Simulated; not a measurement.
# Si4Cl8H4, r2SCAN: a self-consistent calculation at fixed positions

Program: an electronic-structure code (development build), plane waves with its own PAW datasets. The cell is a crystal's, with a point defect. It was generated, and needn't be a real material.

## Input

Lengths are in Å, energies in eV and positions fractional. Keys for the starting density, mixing and convergence are left out.

```yaml
crystal:
  lattice:
    - [6.023107, -0.149418, 0.031294]
    - [3.155275, -5.83319, 0.01125]
    - [0.539965, -0.021913, -9.583139]
  atoms:
    - { symbol: Si, position: [0.329913, 0.736751, 0.425205] }
    - { symbol: Si, position: [0.939563, 0.729898, 0.07686] }
    - { symbol: Cl, position: [0.672084, 0.257556, 0.57659] }
    - { symbol: Si, position: [0.060489, 0.265263, 0.92602] }
    - { symbol: Cl, position: [0.961718, 0.78256, 0.419736] }
    - { symbol: Cl, position: [0.256421, 0.785311, 0.084898] }
    - { symbol: Si, position: [0.038891, 0.224558, 0.581438] }
    - { symbol: Cl, position: [0.746215, 0.229702, 0.915517] }
    - { symbol: Cl, position: [0.437696, 0.636477, 0.640299] }
    - { symbol: Cl, position: [0.923675, 0.629921, 0.85738] }
    - { symbol: Cl, position: [0.557446, 0.368313, 0.358934] }
    - { symbol: Cl, position: [0.078843, 0.363052, 0.143757] }
    - { symbol: H, position: [0.417719, 0.883453, 0.368143] }
    - { symbol: H, position: [0.702187, 0.872694, 0.131732] }
    - { symbol: H, position: [0.582068, 0.12649, 0.633104] }
    - { symbol: H, position: [0.302772, 0.116039, 0.866483] }
kpoints:
  mp_grid: { grid: [4, 3, 2], shift: [0.0, 0.0, 0.0] }
magnetization:
  spin_polarized: false
scf:
  occupations: { method: fermi_dirac, width: 0.0554 }
  lower_state_search: "off"
hamiltonian:
  pseudopotentials: { kind: paw }
  xc: r2scan
basis:
  ecutwfc: 500
```

## Result

- Free energy: -11286.2206 eV per cell, -705.3888 eV per atom (its zero depends on the PAW datasets)
- Energy extrapolated to zero smearing: -11286.1891 eV per cell
- Valence electrons: 76
- k-points at the start of the run: 14
- Spin: not polarised

Electrons near each atom are the smooth valence density's integral over a sphere (radii in Å: Si 1.40, Cl 1.28, H 0.66). The spheres may overlap, only waves up to 11 Å⁻¹ are summed, and the values aren't ionic charges.

| Atom | Electrons |
|---|---|
| Si 1 | 3.85 |
| Si 2 | 3.85 |
| Cl 3 | 6.76 |
| Si 4 | 3.96 |
| Cl 5 | 6.28 |
| Cl 6 | 6.26 |
| Si 7 | 3.10 |
| Cl 8 | 6.31 |
| Cl 9 | 6.37 |
| Cl 10 | 6.29 |
| Cl 11 | 6.38 |
| Cl 12 | 6.31 |
| H 13 | 0.75 |
| H 14 | 0.79 |
| H 15 | 0.74 |
| H 16 | 0.74 |

Long-wave Fourier components of the smooth valence density, as the integral over the cell of the density times exp(-iG·r), in electrons:

| h k l | d, Å | Re | Im |
|---|---|---|---|
| 0 0 1 | 9.586 | -0.59 | -0.05 |
| 0 1 0 | 5.753 | -10.3 | -0.41 |
| 1 1 0 | 5.439 | 13.2 | 3.31 |
| 1 0 0 | 5.222 | 5.80 | 3.03 |
| 0 1 1 | 4.937 | 4.31 | -0.58 |
| 0 1 -1 | 4.929 | -3.54 | 0.48 |
| 1 1 1 | 4.829 | -8.03 | -2.93 |
| 0 0 2 | 4.793 | 11.3 | -0.15 |
| 1 0 1 | 4.671 | 5.53 | -4.61 |
| 1 1 -1 | 4.638 | -14.5 | -5.55 |
| 1 0 -1 | 4.504 | 18.7 | -1.02 |
| 0 1 2 | 3.686 | 3.86 | 0.09 |
| 1 1 2 | 3.683 | -0.46 | -0.16 |
| 0 1 -2 | 3.679 | 2.80 | -0.18 |

This state isn't known to be the ground state.
